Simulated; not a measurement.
# As8, a composed functional: a self-consistent calculation at fixed positions

Program: an electronic-structure code (development build), plane waves with its own PAW datasets. The cell is strained, with displaced atoms. It was generated, and needn't be a real material.

## Input

Lengths are in Å, energies in eV and positions fractional. Keys for the starting density, mixing and convergence are left out.

```yaml
crystal:
  lattice:
    - [1.747886, -5.621033, 3.213643]
    - [-0.813349, -2.491543, -6.281302]
    - [4.13937, 0.013114, 0.065226]
  atoms:
    - { symbol: As, position: [0.374078, 0.580108, 0.161087] }
    - { symbol: As, position: [0.388096, 0.133201, 0.753715] }
    - { symbol: As, position: [0.878392, 0.335338, 0.999771] }
    - { symbol: As, position: [0.885541, 0.834743, 0.589691] }
    - { symbol: As, position: [0.140254, 0.205926, 0.532116] }
    - { symbol: As, position: [0.129688, 0.694038, 0.94738] }
    - { symbol: As, position: [0.580191, 0.881748, 0.232101] }
    - { symbol: As, position: [0.597001, 0.441588, 0.738575] }
kpoints:
  mp_grid: { grid: [3, 3, 5], shift: [0.0, 0.0, 0.0] }
magnetization:
  spin_polarized: false
scf:
  occupations: { method: tetrahedron }
  lower_state_search: "off"
hamiltonian:
  pseudopotentials: { kind: paw }
  xc: { exchange: r2scan, correlation: pbesol }
basis:
  ecutwfc: 500
```

## Result

- Free energy: -38958.3534 eV per cell, -4869.7942 eV per atom (its zero depends on the PAW datasets)
- Valence electrons: 120
- k-points at the start of the run: 23
- Spin: not polarised

Electrons near each atom are the smooth valence density's integral over a sphere (radii in Å: As 1.40). The spheres may overlap, only waves up to 11 Å⁻¹ are summed, and the values aren't ionic charges.

| Atom | Electrons |
|---|---|
| As 1 | 14.49 |
| As 2 | 14.24 |
| As 3 | 13.91 |
| As 4 | 13.72 |
| As 5 | 14.15 |
| As 6 | 13.97 |
| As 7 | 13.97 |
| As 8 | 14.33 |

Long-wave Fourier components of the smooth valence density, as its integral over the cell times exp(-iG·r), in electrons:

| h k l | d, Å | Re | Im |
|---|---|---|---|
| 0 1 0 | 6.680 | -6.46 | 0.50 |
| 1 0 0 | 6.405 | -4.89 | -6.08 |
| 1 -1 0 | 4.976 | 5.89 | 0.53 |
| 1 1 0 | 4.337 | -1.43 | 0.23 |
| 0 0 1 | 3.973 | 8.28 | 14.0 |
| 1 0 1 | 3.830 | -3.77 | 5.24 |
| 1 -1 1 | 3.604 | 3.71 | 15.8 |
| 0 1 -1 | 3.568 | -37.9 | 6.85 |
| 0 2 0 | 3.340 | -13.9 | 4.26 |
| 0 1 1 | 3.280 | -2.23 | 5.78 |
| 2 0 0 | 3.203 | 9.99 | 2.16 |
| 1 -2 0 | 3.143 | 14.6 | 2.81 |
| 1 1 1 | 3.098 | 11.6 | 0.59 |
| 2 -1 0 | 3.055 | -2.84 | -2.13 |

This state isn't known to be the ground state.
